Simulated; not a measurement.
# Tl3Se3As, a composed functional: a self-consistent calculation at fixed positions

Program: an electronic-structure code (development build), plane waves with its own PAW datasets. The cell is strained, with displaced atoms. It was generated, and needn't be a real material.

## Input

Lengths are in Å, energies in eV and positions fractional. Keys for the starting density, mixing and convergence are left out.

```yaml
crystal:
  lattice:
    - [5.069909, 2.9988, 2.506495]
    - [-4.985546, 2.945585, 2.394549]
    - [-0.003903, -5.829935, 2.312607]
  atoms:
    - { symbol: Tl, position: [0.233977, 0.178397, 0.585911] }
    - { symbol: Tl, position: [0.601039, 0.220167, 0.212264] }
    - { symbol: Tl, position: [0.205475, 0.654061, 0.221473] }
    - { symbol: Se, position: [0.652676, 0.647038, 0.047176] }
    - { symbol: Se, position: [0.046075, 0.61994, 0.622952] }
    - { symbol: Se, position: [0.655554, 0.07008, 0.651869] }
    - { symbol: As, position: [0.721834, 0.768619, 0.788048] }
kpoints:
  mp_grid: { grid: [2, 2, 2], shift: [0, 0, 0] }
magnetization:
  spin_polarized: false
scf:
  occupations: { method: fermi_dirac }
hamiltonian:
  pseudopotentials: { kind: paw }
  xc:
    exchange: pbe
    correlation: pbe
    exx: { coeff: 0.371, omega: 0.115 }
basis:
  ecutwfc: 420
```

## Result

The hybrid ran on the mesh above. Its free energy and density were then corrected to a 3×3×4 mesh, by adding the change that a PBE run showed between the two meshes.

- Free energy: -55618.9387 eV per cell, -7945.5627 eV per atom (its zero depends on the PAW datasets)
- Valence electrons: 102
- k-points at the start of the run: 8
- Spin: not polarised

Electrons near each atom are the smooth valence density's integral over a sphere (radii in Å: Tl 1.40, Se 1.40, As 1.40). The spheres may overlap, only waves up to 11 Å⁻¹ are summed, and the values aren't ionic charges.

| Atom | Electrons |
|---|---|
| Tl 1 | 11.16 |
| Tl 2 | 11.16 |
| Tl 3 | 11.16 |
| Se 4 | 15.22 |
| Se 5 | 14.83 |
| Se 6 | 14.99 |
| As 7 | 14.20 |

Long-wave Fourier components of the smooth valence density, as the integral over the cell of the density times exp(-iG·r), in electrons:

| h k l | d, Å | Re | Im |
|---|---|---|---|
| 1 0 0 | 5.666 | -9.25 | 17.8 |
| 0 1 0 | 5.539 | -4.00 | 16.8 |
| 0 0 1 | 5.493 | -6.45 | 14.9 |
| 1 0 -1 | 5.089 | -1.48 | 9.44 |
| 0 1 -1 | 5.044 | -4.34 | 4.01 |
| 1 -1 0 | 5.027 | -5.85 | -3.03 |
| 1 1 -1 | 3.809 | 11.3 | 8.98 |
| 1 -1 1 | 3.728 | 12.5 | 10.6 |
| 1 -1 -1 | 3.689 | 24.4 | -6.12 |
| 1 1 0 | 3.373 | -20.3 | 18.7 |
| 1 0 1 | 3.334 | -24.6 | 21.5 |
| 0 1 1 | 3.294 | -16.1 | 23.9 |
| 2 0 -1 | 3.066 | -8.12 | 3.14 |
| 2 -1 0 | 3.031 | -15.1 | 6.37 |

This state isn't known to be the ground state.
